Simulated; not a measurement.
# Ca2Ti2N4, PBE with spin-orbit coupling: a self-consistent calculation at fixed positions

Program: an electronic-structure code (development build), plane waves with its own PAW datasets. The cell is strained, with displaced atoms. It was generated, and needn't be a real material.

## Input

Lengths are in Å, energies in eV and positions fractional. Keys for the starting density, mixing and convergence are left out.

```yaml
crystal:
  lattice:
    - [3.967985, 0.013797, -0.054343]
    - [0.012665, 3.65956, -0.012412]
    - [-0.104131, -0.025908, 7.657086]
  atoms:
    - { symbol: Ca, position: [0.137041, 0.99894, 0.859223] }
    - { symbol: Ca, position: [0.584486, 0.476806, 0.159217] }
    - { symbol: Ti, position: [0.121806, 0.963059, 0.426414], spin: 1, spin_axis: [-0.0136, -0.00338, 0.9999] }
    - { symbol: Ti, position: [0.579569, 0.498171, 0.588734], spin: 1, spin_axis: [-0.0136, -0.00338, 0.9999] }
    - { symbol: "N", position: [0.607705, 0.993741, 0.496694] }
    - { symbol: "N", position: [0.09777, 0.467303, 0.556966] }
    - { symbol: "N", position: [0.144029, 0.978971, 0.174346] }
    - { symbol: "N", position: [0.630508, 0.509777, 0.83654] }
kpoints:
  mp_grid: { grid: [5, 5, 3], shift: [0.5, 0.5, 0.5] }
magnetization:
  noncollinear: true
  spin_orbit: true
scf:
  occupations: { method: gaussian, width: 0.0153 }
hamiltonian:
  pseudopotentials: { kind: paw_fr }
  xc: pbe
basis:
  ecutwfc: 420
```

## Result

- Free energy: -10179.6450 eV per cell, -1272.4556 eV per atom (its zero depends on the PAW datasets)
- Energy extrapolated to zero smearing: -10179.6450 eV per cell
- Valence electrons: 64
- k-points at the start of the run: 75
- Spin: spinor wavefunctions, with every site's spin moment under 0.01 μB

Electrons near each atom are the smooth valence density's integral over a sphere (radii in Å: Ca 1.40, Ti 1.40, N 1.02). The spheres may overlap, only waves up to 11 Å⁻¹ are summed, and the values aren't ionic charges.

| Atom | Electrons |
|---|---|
| Ca 1 | 8.47 |
| Ca 2 | 8.48 |
| Ti 3 | 11.67 |
| Ti 4 | 12.13 |
| N 5 | 5.03 |
| N 6 | 4.98 |
| N 7 | 4.77 |
| N 8 | 4.76 |

Long-wave Fourier components of the smooth valence density, as its integral over the cell times exp(-iG·r), in electrons:

| h k l | d, Å | Re | Im |
|---|---|---|---|
| 0 0 1 | 7.655 | -13.1 | 1.75 |
| 1 0 0 | 3.967 | -2.97 | -3.64 |
| 0 0 2 | 3.827 | 7.55 | -2.58 |
| 0 1 0 | 3.659 | -0.10 | 1.06 |
| 1 0 -1 | 3.562 | 2.89 | 2.09 |
| 1 0 1 | 3.483 | -2.29 | -1.72 |
| 0 1 -1 | 3.310 | -0.70 | 4.70 |
| 0 1 1 | 3.293 | 0.48 | -6.80 |
| 1 0 -2 | 2.793 | -6.71 | -12.1 |
| 1 0 2 | 2.718 | 8.25 | 10.4 |
| 1 1 0 | 2.699 | 18.5 | -13.8 |
| 1 -1 0 | 2.681 | 16.0 | -16.3 |
| 0 1 -2 | 2.654 | 4.70 | -16.9 |
| 0 1 2 | 2.636 | 0.26 | 17.9 |

This state isn't known to be the ground state.
